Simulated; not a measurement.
# TaCuN2, HSE06: a self-consistent calculation at fixed positions

Program: an electronic-structure code (development build), plane waves with its own PAW datasets. The cell matches entry 4030363 of the Crystallography Open Database, at 0.963 times its volume per atom.

## Input

Lengths are in Å, energies in eV and positions fractional. Keys for the starting density, mixing and convergence are left out.

```yaml
crystal:
  lattice:
    - [1.54820796, 0.893863, 5.73929974]
    - [-1.54820796, 0.893863, 5.73929974]
    - [0.0, -1.78771613, 5.73929974]
  atoms:
    - { symbol: Ta, position: [0.5, 0.5, 0.5] }
    - { symbol: Cu, position: [0.0, 0.0, 0.0], spin: 1.0 }
    - { symbol: "N", position: [0.119, 0.119, 0.119] }
    - { symbol: "N", position: [0.881, 0.881, 0.881] }
kpoints:
  mp_grid: { grid: [4, 4, 4], shift: [0, 0, 0] }
magnetization:
  spin_polarized: true
scf:
  occupations: { method: fermi_dirac, width: 0.0289 }
hamiltonian:
  pseudopotentials: { kind: paw }
  xc: hse06
basis:
  ecutwfc: 420
```

## Result

The hybrid ran on the mesh above. Its free energy and density were then corrected to a 7×7×7 mesh, by adding the change that a PBE run showed between the two meshes.

- Free energy: -17325.3716 eV per cell, -4331.3429 eV per atom (its zero depends on the PAW datasets)
- Valence electrons: 42
- k-points at the start of the run: 13
- Spin: collinear, with every site's spin moment under 0.01 μB

Electrons near each atom are the smooth valence density's integral over a sphere (radii in Å: Ta 1.40, Cu 1.40, N 1.02). The spheres may overlap, only waves up to 11 Å⁻¹ are summed, and the values aren't ionic charges.

| Atom | Electrons |
|---|---|
| Ta 1 | 12.39 |
| Cu 2 | 18.48 |
| N 3 | 5.32 |
| N 4 | 5.32 |

Long-wave Fourier components of the smooth valence density, as its integral over the cell times exp(-iG·r), in electrons:

| h k l | d, Å | Re | Im |
|---|---|---|---|
| 1 1 1 | 5.739 | 1.36 | 0.00 |
| 2 2 2 | 2.870 | 19.0 | 0.00 |
| 0 0 1 | 2.650 | 12.9 | 0.00 |
| 1 0 0 | 2.650 | 12.9 | 0.00 |
| 0 1 0 | 2.650 | 12.9 | 0.00 |
| 1 0 1 | 2.560 | 19.2 | 0.00 |
| 0 1 1 | 2.560 | 19.2 | 0.00 |
| 1 1 0 | 2.560 | 19.2 | 0.00 |
| 1 1 2 | 2.276 | 11.8 | 0.00 |
| 2 1 1 | 2.276 | 11.8 | 0.00 |
| 1 2 1 | 2.276 | 11.8 | 0.00 |
| 2 1 2 | 2.116 | 4.17 | 0.00 |
| 1 2 2 | 2.116 | 4.17 | 0.00 |
| 2 2 1 | 2.116 | 4.17 | 0.00 |

This state isn't known to be the ground state.
